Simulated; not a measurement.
# Mn2Tm2As2, r2SCAN: a self-consistent calculation at fixed positions

Program: an electronic-structure code (development build), plane waves with its own PAW datasets. The cell is a known structure type with other elements put in, at an estimated volume. It was generated, and needn't be a real material.

## Input

Lengths are in Å, energies in eV and positions fractional. Keys for the starting density, mixing and convergence are left out.

```yaml
crystal:
  lattice:
    - [4.27591449, 0.0, 0.0]
    - [0.0, 4.27591449, 0.0]
    - [0.0, 0.0, 7.30792641]
  atoms:
    - { symbol: Mn, position: [0.0, 0.0, 0.0] }
    - { symbol: Mn, position: [0.5, 0.5, 0.0] }
    - { symbol: Tm, position: [0.5, 0.0, 0.6665] }
    - { symbol: Tm, position: [0.0, 0.5, 0.3335] }
    - { symbol: As, position: [0.5, 0.0, 0.2056] }
    - { symbol: As, position: [0.0, 0.5, 0.7944] }
kpoints:
  mp_grid: { grid: [4, 4, 3], shift: [0.5, 0.5, 0.0] }
magnetization:
  spin_polarized: false
scf:
  occupations: { method: gaussian, width: 0.0112 }
  lower_state_search: standard
hamiltonian:
  pseudopotentials: { kind: paw }
  xc: r2scan
basis:
  ecutwfc: 500
```

## Result

- Free energy: -43381.7411 eV per cell, -7230.2902 eV per atom (its zero depends on the PAW datasets)
- Energy extrapolated to zero smearing: -43381.7393 eV per cell
- Valence electrons: 106
- k-points at the start of the run: 6
- Spin: not polarised

Electrons near each atom are the smooth valence density's integral over a sphere (radii in Å: Mn 1.40, Tm 1.40, As 1.40). The spheres may overlap, only waves up to 11 Å⁻¹ are summed, and the values aren't ionic charges.

| Atom | Electrons |
|---|---|
| Mn 1 | 14.35 |
| Mn 2 | 14.35 |
| Tm 3 | 20.82 |
| Tm 4 | 20.82 |
| As 5 | 14.15 |
| As 6 | 14.15 |

Long-wave Fourier components of the smooth valence density, as its integral over the cell times exp(-iG·r), in electrons:

| h k l | d, Å | Re | Im |
|---|---|---|---|
| 0 0 1 | 7.308 | 14.5 | 0.00 |
| 0 1 1 | 3.691 | 0.00 | 8.48 |
| 0 1 -1 | 3.691 | 0.00 | -8.48 |
| 1 0 1 | 3.691 | 0.00 | -8.48 |
| 1 0 -1 | 3.691 | 0.00 | 8.48 |
| 0 0 2 | 3.654 | -13.5 | 0.00 |
| 1 1 0 | 3.023 | -31.1 | 0.00 |
| 1 -1 0 | 3.023 | -31.1 | 0.00 |
| 1 1 1 | 2.794 | 29.8 | 0.00 |
| 1 1 -1 | 2.794 | 29.8 | 0.00 |
| 1 -1 1 | 2.794 | 29.8 | 0.00 |
| 1 -1 -1 | 2.794 | 29.8 | 0.00 |
| 0 1 2 | 2.778 | 0.00 | -36.1 |
| 0 1 -2 | 2.778 | 0.00 | 36.1 |

This state isn't known to be the ground state.
